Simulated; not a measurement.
# Te2Cd2Na2, r2SCAN: a self-consistent calculation at fixed positions

Program: an electronic-structure code (development build), plane waves with its own PAW datasets. The cell is a known structure type with other elements put in, then strained and with its atoms displaced. It was generated, and needn't be a real material.

## Input

Lengths are in Å, energies in eV and positions fractional. Keys for the starting density, mixing and convergence are left out.

```yaml
crystal:
  lattice:
    - [4.798511, -0.042315, -0.064845]
    - [-2.435902, 3.974681, 0.081304]
    - [-0.120447, 0.104841, 8.92765]
  atoms:
    - { symbol: Te, position: [0.36222, 0.7154, 0.761521] }
    - { symbol: Te, position: [0.677111, 0.284208, 0.240067] }
    - { symbol: Cd, position: [0.301896, 0.610696, 0.234747] }
    - { symbol: Cd, position: [0.738111, 0.359481, 0.738629] }
    - { symbol: Na, position: [0.043479, 0.996622, 0.998354] }
    - { symbol: Na, position: [0.026136, 0.027988, 0.504173] }
kpoints:
  mp_grid: { grid: [5, 5, 2], shift: [0.0, 0.0, 0.5] }
magnetization:
  spin_polarized: false
scf:
  occupations: { method: cold, width: 0.086 }
  lower_state_search: "off"
hamiltonian:
  pseudopotentials: { kind: paw }
  xc: r2scan
basis:
  ecutwfc: 500
```

## Result

- Free energy: -33504.1904 eV per cell, -5584.0317 eV per atom (its zero depends on the PAW datasets)
- Energy extrapolated to zero smearing: -33504.1902 eV per cell
- Valence electrons: 90
- k-points at the start of the run: 25
- Spin: not polarised

Electrons near each atom are the smooth valence density's integral over a sphere (radii in Å: Te 1.40, Cd 1.40, Na 1.40). The spheres may overlap, only waves up to 11 Å⁻¹ are summed, and the values aren't ionic charges.

| Atom | Electrons |
|---|---|
| Te 1 | 14.27 |
| Te 2 | 14.25 |
| Cd 3 | 18.90 |
| Cd 4 | 18.93 |
| Na 5 | 8.21 |
| Na 6 | 8.18 |

Long-wave Fourier components of the smooth valence density, as its integral over the cell times exp(-iG·r), in electrons:

| h k l | d, Å | Re | Im |
|---|---|---|---|
| 0 0 1 | 8.923 | 2.48 | 0.34 |
| 0 0 2 | 4.462 | -41.7 | -5.49 |
| 1 -1 0 | 4.133 | -19.2 | 3.84 |
| 1 0 0 | 4.069 | -4.67 | -0.81 |
| 0 1 0 | 3.952 | -12.4 | -3.19 |
| 1 -1 -1 | 3.802 | -10.0 | 3.48 |
| 1 0 -1 | 3.717 | 9.73 | -4.94 |
| 1 -1 1 | 3.701 | 7.84 | -3.09 |
| 1 0 1 | 3.688 | -12.4 | -1.54 |
| 0 1 1 | 3.646 | -0.78 | 5.47 |
| 0 1 -1 | 3.582 | -0.51 | 1.06 |
| 1 -1 -2 | 3.087 | 41.7 | -8.93 |
| 1 0 -2 | 3.022 | 26.8 | -5.33 |
| 0 1 2 | 2.994 | 33.3 | 3.79 |

This state isn't known to be the ground state.
